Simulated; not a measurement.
# Ag2F8Au2, PBEsol: a self-consistent calculation at fixed positions

Program: an electronic-structure code (development build), plane waves with its own PAW datasets. The cell is a known structure type with other elements put in, at an estimated volume, with no exact symmetry. It was generated, and needn't be a real material.

## Input

Lengths are in Å, energies in eV and positions fractional. Keys for the starting density, mixing and convergence are left out.

```yaml
crystal:
  lattice:
    - [-0.02323763, 5.4688641, -0.01197652]
    - [5.63828916, -0.02323763, -0.16239195]
    - [2.9591867, 2.73399805, -5.35389468]
  atoms:
    - { symbol: Ag, position: [0.251078, 0.23195, 0.527806] }
    - { symbol: Ag, position: [0.760482, 0.735853, 0.504065] }
    - { symbol: F, position: [0.524571, 0.010672, 0.278446] }
    - { symbol: F, position: [0.030983, 0.215478, 0.23839] }
    - { symbol: F, position: [0.220157, 0.712537, 0.2228] }
    - { symbol: F, position: [0.679649, 0.537325, 0.248361] }
    - { symbol: F, position: [0.929029, 0.801094, 0.759932] }
    - { symbol: F, position: [0.428609, 0.950576, 0.76908] }
    - { symbol: F, position: [0.286816, 0.442602, 0.738403] }
    - { symbol: F, position: [0.784594, 0.310606, 0.759201] }
    - { symbol: Au, position: [0.491574, 0.008582, 0.989335] }
    - { symbol: Au, position: [0.020889, 0.503224, 0.968048] }
kpoints:
  mp_grid: { grid: [4, 4, 4], shift: [0.0, 0.0, 0.0] }
magnetization:
  spin_polarized: false
scf:
  occupations: { method: fermi_dirac }
  lower_state_search: "off"
hamiltonian:
  pseudopotentials: { kind: paw }
  xc: pbesol
basis:
  ecutwfc: 420
```

## Result

- Free energy: -47450.0892 eV per cell, -3954.1741 eV per atom (its zero depends on the PAW datasets)
- Energy extrapolated to zero smearing: -47450.0885 eV per cell
- Valence electrons: 132
- k-points at the start of the run: 36
- Spin: not polarised

Electrons near each atom are the smooth valence density's integral over a sphere (radii in Å: Ag 1.40, F 0.96, Au 1.40). The spheres may overlap, only waves up to 11 Å⁻¹ are summed, and the values aren't ionic charges.

| Atom | Electrons |
|---|---|
| Ag 1 | 17.88 |
| Ag 2 | 17.84 |
| F 3 | 6.65 |
| F 4 | 6.77 |
| F 5 | 6.83 |
| F 6 | 6.62 |
| F 7 | 6.75 |
| F 8 | 6.79 |
| F 9 | 6.78 |
| F 10 | 6.78 |
| Au 11 | 19.01 |
| Au 12 | 18.73 |

Long-wave Fourier components of the smooth valence density, as the integral over the cell of the density times exp(-iG·r), in electrons:

| h k l | d, Å | Re | Im |
|---|---|---|---|
| 0 0 1 | 5.260 | 0.28 | 7.45 |
| 0 1 1 | 5.088 | 3.20 | -1.69 |
| 1 0 1 | 4.862 | 2.43 | -0.06 |
| 0 1 0 | 4.850 | 0.15 | 0.39 |
| 1 0 0 | 4.843 | -0.86 | -3.52 |
| 1 -1 0 | 3.940 | -8.60 | -3.52 |
| 1 1 1 | 3.906 | -9.04 | -5.56 |
| 1 -1 -1 | 3.211 | -53.4 | 2.56 |
| 1 1 2 | 3.203 | -49.3 | -1.54 |
| 1 -1 1 | 3.099 | -46.8 | 3.78 |
| 1 1 0 | 3.073 | -49.0 | -3.31 |
| 0 1 2 | 3.057 | -1.72 | 0.70 |
| 1 0 2 | 2.958 | -5.25 | -1.24 |
| 1 0 -1 | 2.946 | -1.28 | -5.51 |

This state isn't known to be the ground state.
